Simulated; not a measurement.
# SnTa2O3F3, PBE: a self-consistent calculation at fixed positions

Program: an electronic-structure code (development build), plane waves with its own PAW datasets. The cell is a stack of two films. It was generated, and needn't be a real material.

## Input

Lengths are in Å, energies in eV and positions fractional. Keys for the starting density, mixing and convergence are left out.

```yaml
crystal:
  lattice:
    - [3.969948, 0.062532, -0.064689]
    - [0.062532, 3.861154, 0.009994]
    - [-0.142814, 0.022064, 8.601058]
  atoms:
    - { symbol: Sn, position: [0.083139, 0.286293, 0.10942] }
    - { symbol: Ta, position: [0.603004, 0.789908, 0.339478] }
    - { symbol: O, position: [0.094086, 0.789617, 0.337318] }
    - { symbol: O, position: [0.596474, 0.270791, 0.340423] }
    - { symbol: O, position: [0.593938, 0.777569, 0.113663] }
    - { symbol: Ta, position: [0.49537, 0.245627, 0.610906] }
    - { symbol: F, position: [0.499199, 0.75566, 0.607836] }
    - { symbol: F, position: [0.492408, 0.249238, 0.842727] }
    - { symbol: F, position: [0.997236, 0.231909, 0.612364] }
kpoints:
  mp_grid: { grid: [5, 5, 2], shift: [0.0, 0.5, 0.5] }
magnetization:
  spin_polarized: false
scf:
  occupations: { method: fermi_dirac }
  lower_state_search: "off"
hamiltonian:
  pseudopotentials: { kind: paw }
  xc: pbe
basis:
  ecutwfc: 420
```

## Result

- Free energy: -30017.6535 eV per cell, -3335.2948 eV per atom (its zero depends on the PAW datasets)
- Energy extrapolated to zero smearing: -30017.5830 eV per cell
- Valence electrons: 79
- k-points at the start of the run: 25
- Spin: not polarised

Electrons near each atom are the smooth valence density's integral over a sphere (radii in Å: Sn 1.40, Ta 1.40, O 0.95, F 0.96). The spheres may overlap, only waves up to 11 Å⁻¹ are summed, and the values aren't ionic charges.

| Atom | Electrons |
|---|---|
| Sn 1 | 11.85 |
| Ta 2 | 12.19 |
| O 3 | 5.77 |
| O 4 | 5.86 |
| O 5 | 5.61 |
| Ta 6 | 11.94 |
| F 7 | 6.89 |
| F 8 | 6.70 |
| F 9 | 6.81 |

Long-wave Fourier components of the smooth valence density, as its integral over the cell times exp(-iG·r), in electrons:

| h k l | d, Å | Re | Im |
|---|---|---|---|
| 0 0 1 | 8.598 | -13.7 | -9.91 |
| 0 0 2 | 4.299 | -4.20 | -12.8 |
| 1 0 0 | 3.967 | -17.1 | 2.65 |
| 0 1 0 | 3.860 | 2.55 | -10.8 |
| 1 0 -1 | 3.648 | 6.11 | 3.02 |
| 1 0 1 | 3.558 | 12.3 | -11.1 |
| 0 1 1 | 3.529 | 10.7 | -5.02 |
| 0 1 -1 | 3.513 | -16.8 | -3.73 |
| 1 0 -2 | 2.964 | 8.46 | 4.59 |
| 0 1 2 | 2.880 | -10.7 | -0.38 |
| 1 0 2 | 2.868 | -1.30 | -8.27 |
| 0 0 3 | 2.866 | 11.6 | 3.36 |
| 0 1 -2 | 2.864 | 8.70 | -4.15 |
| 1 1 0 | 2.812 | -6.90 | -5.43 |

This state isn't known to be the ground state.
